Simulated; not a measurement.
# Tb2K2Te8, PBE: a self-consistent calculation at fixed positions

Program: an electronic-structure code (development build), plane waves with its own PAW datasets. The cell is a known structure type with other elements put in, then strained and with its atoms displaced. It was generated, and needn't be a real material.

## Input

Lengths are in Å, energies in eV and positions fractional. Keys for the starting density, mixing and convergence are left out.

```yaml
crystal:
  lattice:
    - [-0.047801, 6.279898, -0.025091]
    - [5.069433, -3.202989, 6.214171]
    - [5.219622, 3.124406, -6.152605]
  atoms:
    - { symbol: Tb, position: [0.398365, 0.504817, 0.757585] }
    - { symbol: Tb, position: [0.685891, 0.528163, 0.228654] }
    - { symbol: K, position: [0.13813, 0.890168, 0.688491] }
    - { symbol: K, position: [0.912371, 0.131742, 0.314798] }
    - { symbol: Te, position: [0.419745, 0.241983, 0.909836] }
    - { symbol: Te, position: [0.108014, 0.77431, 0.043747] }
    - { symbol: Te, position: [0.61331, 0.759697, 0.04699] }
    - { symbol: Te, position: [0.880641, 0.251565, 0.970449] }
    - { symbol: Te, position: [0.897028, 0.436262, 0.634616] }
    - { symbol: Te, position: [0.148685, 0.547184, 0.323921] }
    - { symbol: Te, position: [0.390573, 0.211014, 0.422395] }
    - { symbol: Te, position: [0.59814, 0.78157, 0.543804] }
kpoints:
  mp_grid: { grid: [3, 3, 3], shift: [0.5, 0.0, 0.0] }
magnetization:
  spin_polarized: false
scf:
  occupations: { method: fermi_dirac }
  lower_state_search: "off"
hamiltonian:
  pseudopotentials: { kind: paw }
  xc: pbe
basis:
  ecutwfc: 420
```

## Result

- Free energy: -78801.2628 eV per cell, -6566.7719 eV per atom (its zero depends on the PAW datasets)
- Energy extrapolated to zero smearing: -78800.4103 eV per cell
- Valence electrons: 184
- k-points at the start of the run: 14
- Spin: not polarised

Electrons near each atom are the smooth valence density's integral over a sphere (radii in Å: Tb 1.40, K 1.40, Te 1.40). The spheres may overlap, only waves up to 11 Å⁻¹ are summed, and the values aren't ionic charges.

| Atom | Electrons |
|---|---|
| Tb 1 | 16.81 |
| Tb 2 | 16.87 |
| K 3 | 7.88 |
| K 4 | 7.89 |
| Te 5 | 14.05 |
| Te 6 | 14.07 |
| Te 7 | 14.07 |
| Te 8 | 14.02 |
| Te 9 | 14.06 |
| Te 10 | 14.05 |
| Te 11 | 14.08 |
| Te 12 | 14.15 |

Long-wave Fourier components of the smooth valence density, as its integral over the cell times exp(-iG·r), in electrons:

| h k l | d, Å | Re | Im |
|---|---|---|---|
| 0 0 1 | 7.942 | 8.37 | -2.52 |
| 0 1 0 | 7.863 | -39.9 | 1.33 |
| 0 1 -1 | 6.171 | -3.24 | 1.23 |
| 1 -1 1 | 5.614 | -3.27 | -3.27 |
| 1 0 0 | 5.579 | -12.6 | 2.99 |
| 1 -1 0 | 5.397 | 8.19 | -2.05 |
| 1 0 1 | 5.324 | 16.2 | -4.07 |
| 0 1 1 | 5.144 | 12.3 | 3.60 |
| 1 -2 1 | 4.065 | -6.76 | -2.59 |
| 1 0 -1 | 4.059 | -8.33 | 13.1 |
| 1 -1 2 | 4.055 | -10.3 | 11.0 |
| 1 1 0 | 4.007 | 1.30 | -7.81 |
| 0 0 2 | 3.971 | 7.10 | 1.31 |
| 0 2 0 | 3.932 | -21.0 | -0.96 |

This state isn't known to be the ground state.
